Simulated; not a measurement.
# Ba2Sb2Li2, a composed functional: a self-consistent calculation at fixed positions

Program: an electronic-structure code (development build), plane waves with its own PAW datasets. The cell is strained, with displaced atoms. It was generated, and needn't be a real material.

## Input

Lengths are in Å, energies in eV and positions fractional. Keys for the starting density, mixing and convergence are left out.

```yaml
crystal:
  lattice:
    - [4.966051, -0.045712, 0.00263]
    - [-2.522613, 4.392652, -0.055874]
    - [0.00484, -0.115936, 9.23029]
  atoms:
    - { symbol: Ba, position: [0.991841, 0.01422, 0.000233] }
    - { symbol: Ba, position: [0.002176, 0.04869, 0.459833] }
    - { symbol: Sb, position: [0.662856, 0.287879, 0.269389] }
    - { symbol: Sb, position: [0.336556, 0.655685, 0.782805] }
    - { symbol: Li, position: [0.334613, 0.62192, 0.258121] }
    - { symbol: Li, position: [0.692667, 0.289998, 0.739757] }
kpoints:
  mp_grid: { grid: [4, 4, 2], shift: [0.0, 0.5, 0.5] }
magnetization:
  spin_polarized: false
scf:
  occupations: { method: fermi_dirac }
  lower_state_search: "off"
hamiltonian:
  pseudopotentials: { kind: paw }
  xc: { exchange: r2scan, correlation: pbe }
basis:
  ecutwfc: 500
```

## Result

- Free energy: -25341.8512 eV per cell, -4223.6419 eV per atom (its zero depends on the PAW datasets)
- Energy extrapolated to zero smearing: -25341.8511 eV per cell
- Valence electrons: 56
- k-points at the start of the run: 16
- Spin: not polarised

Electrons near each atom are the smooth valence density's integral over a sphere (radii in Å: Ba 1.40, Sb 1.40, Li 1.40). The spheres may overlap, only waves up to 11 Å⁻¹ are summed, and the values aren't ionic charges.

| Atom | Electrons |
|---|---|
| Ba 1 | 7.34 |
| Ba 2 | 7.38 |
| Sb 3 | 13.25 |
| Sb 4 | 13.15 |
| Li 5 | 2.59 |
| Li 6 | 2.55 |

Long-wave Fourier components of the smooth valence density, as the integral over the cell of the density times exp(-iG·r), in electrons:

| h k l | d, Å | Re | Im |
|---|---|---|---|
| 0 0 1 | 9.228 | 1.16 | -2.28 |
| 0 0 2 | 4.614 | -15.8 | 10.5 |
| 0 1 0 | 4.368 | -0.31 | -4.48 |
| 1 -1 0 | 4.351 | -4.39 | 5.57 |
| 1 0 0 | 4.284 | -2.69 | 0.35 |
| 0 1 -1 | 3.987 | 16.1 | 7.96 |
| 1 -1 1 | 3.956 | -13.3 | 3.02 |
| 1 -1 -1 | 3.916 | 14.2 | 1.51 |
| 0 1 1 | 3.911 | -16.8 | 0.58 |
| 1 0 -1 | 3.903 | -14.8 | -1.94 |
| 1 0 1 | 3.868 | 14.3 | -3.54 |
| 0 1 -2 | 3.212 | 16.5 | 1.93 |
| 1 -1 2 | 3.187 | 16.3 | -1.98 |
| 1 0 -2 | 3.158 | 16.0 | 0.91 |

This state isn't known to be the ground state.
